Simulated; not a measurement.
# TePbIn, r2SCAN: a self-consistent calculation at fixed positions

Program: an electronic-structure code (development build), plane waves with its own PAW datasets. The cell is a known structure type with other elements put in, then strained and with its atoms displaced. It was generated, and needn't be a real material.

## Input

Lengths are in Å, energies in eV and positions fractional. Keys for the starting density, mixing and convergence are left out.

```yaml
crystal:
  lattice:
    - [4.039661, 0.015979, 0.022593]
    - [-2.005992, 3.457218, 0.013391]
    - [0.035532, 0.044832, 6.26312]
  atoms:
    - { symbol: Te, position: [0.590142, 0.336532, 0.46262] }
    - { symbol: Pb, position: [0.317727, 0.58924, 0.646007] }
    - { symbol: In, position: [0.060023, 0.041091, 0.04538] }
kpoints:
  mp_grid: { grid: [5, 5, 3], shift: [0.5, 0.5, 0.0] }
magnetization:
  spin_polarized: false
scf:
  occupations: { method: fermi_dirac, width: 0.0344 }
  lower_state_search: "off"
hamiltonian:
  pseudopotentials: { kind: paw }
  xc: r2scan
basis:
  ecutwfc: 500
```

## Result

- Free energy: -24522.4458 eV per cell, -8174.1486 eV per atom (its zero depends on the PAW datasets)
- Energy extrapolated to zero smearing: -24522.4425 eV per cell
- Valence electrons: 43
- k-points at the start of the run: 38
- Spin: not polarised

Electrons near each atom are the smooth valence density's integral over a sphere (radii in Å: Te 1.40, Pb 1.40, In 1.40). The spheres may overlap, only waves up to 11 Å⁻¹ are summed, and the values aren't ionic charges.

| Atom | Electrons |
|---|---|
| Te 1 | 14.72 |
| Pb 2 | 12.63 |
| In 3 | 11.31 |

Long-wave Fourier components of the smooth valence density, as its integral over the cell times exp(-iG·r), in electrons:

| h k l | d, Å | Re | Im |
|---|---|---|---|
| 0 0 1 | 6.262 | -9.88 | 3.02 |
| 1 0 0 | 3.502 | -4.62 | -5.31 |
| 1 -1 0 | 3.478 | 6.98 | -3.09 |
| 0 1 0 | 3.465 | -4.56 | -6.60 |
| 0 0 2 | 3.131 | 13.2 | -7.26 |
| 1 0 1 | 3.079 | 22.7 | -6.12 |
| 0 1 1 | 3.050 | 10.1 | -2.44 |
| 1 -1 1 | 3.044 | -0.39 | 0.92 |
| 1 -1 -1 | 3.037 | 16.5 | 6.85 |
| 1 0 -1 | 3.035 | 10.6 | -0.88 |
| 0 1 -1 | 3.014 | 21.3 | 9.61 |
| 1 0 2 | 2.354 | -8.18 | -0.45 |
| 0 1 2 | 2.340 | 7.41 | -7.85 |
| 1 -1 2 | 2.330 | 13.1 | -10.9 |

This state isn't known to be the ground state.
